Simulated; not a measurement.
# Fe2O2Br2, a composed functional: a self-consistent calculation at fixed positions

Program: an electronic-structure code (development build), plane waves with its own PAW datasets. The cell is a known structure type with other elements put in, at an estimated volume. It was generated, and needn't be a real material.

## Input

Lengths are in Å, energies in eV and positions fractional. Keys for the starting density, mixing and convergence are left out.

```yaml
crystal:
  lattice:
    - [3.97519996, 0.0, 0.0]
    - [0.0, 3.45850157, 0.0]
    - [0.0, 0.0, 8.40335723]
  atoms:
    - { symbol: Fe, position: [0.0, 0.5, 0.095] }
    - { symbol: Fe, position: [0.5, 0.0, 0.905] }
    - { symbol: O, position: [0.0, 0.0, 0.965] }
    - { symbol: O, position: [0.5, 0.5, 0.035] }
    - { symbol: Br, position: [0.0, 0.0, 0.35] }
    - { symbol: Br, position: [0.5, 0.5, 0.65] }
kpoints:
  mp_grid: { grid: [5, 5, 2], shift: [0.0, 0.0, 0.0] }
magnetization:
  spin_polarized: false
scf:
  occupations: { method: gaussian, width: 0.031 }
  lower_state_search: "off"
hamiltonian:
  pseudopotentials: { kind: paw }
  xc: { exchange: r2scan, correlation: pbesol }
basis:
  ecutwfc: 500
```

## Result

- Free energy: -15715.2108 eV per cell, -2619.2018 eV per atom (its zero depends on the PAW datasets)
- Energy extrapolated to zero smearing: -15715.2093 eV per cell
- Valence electrons: 58
- k-points at the start of the run: 18
- Spin: not polarised

Electrons near each atom are the smooth valence density's integral over a sphere (radii in Å: Fe 1.40, O 0.95, Br 1.40). The spheres may overlap, only waves up to 11 Å⁻¹ are summed, and the values aren't ionic charges.

| Atom | Electrons |
|---|---|
| Fe 1 | 15.47 |
| Fe 2 | 15.47 |
| O 3 | 5.63 |
| O 4 | 5.63 |
| Br 5 | 5.97 |
| Br 6 | 5.97 |

Long-wave Fourier components of the smooth valence density, as its integral over the cell times exp(-iG·r), in electrons:

| h k l | d, Å | Re | Im |
|---|---|---|---|
| 0 0 1 | 8.403 | 28.9 | 0.00 |
| 0 0 2 | 4.202 | 16.1 | 0.00 |
| 1 0 1 | 3.593 | 0.00 | -17.7 |
| 1 0 -1 | 3.593 | 0.00 | 17.7 |
| 0 1 1 | 3.198 | 0.00 | 9.95 |
| 0 1 -1 | 3.198 | 0.00 | -9.95 |
| 1 0 2 | 2.888 | 0.00 | -11.9 |
| 1 0 -2 | 2.888 | 0.00 | 11.9 |
| 0 0 3 | 2.801 | 6.84 | 0.00 |
| 0 1 2 | 2.670 | 0.00 | 27.3 |
| 0 1 -2 | 2.670 | 0.00 | -27.3 |
| 1 1 0 | 2.609 | -8.64 | 0.00 |
| 1 -1 0 | 2.609 | -8.64 | 0.00 |
| 1 1 1 | 2.492 | -11.3 | 0.00 |

This state isn't known to be the ground state.
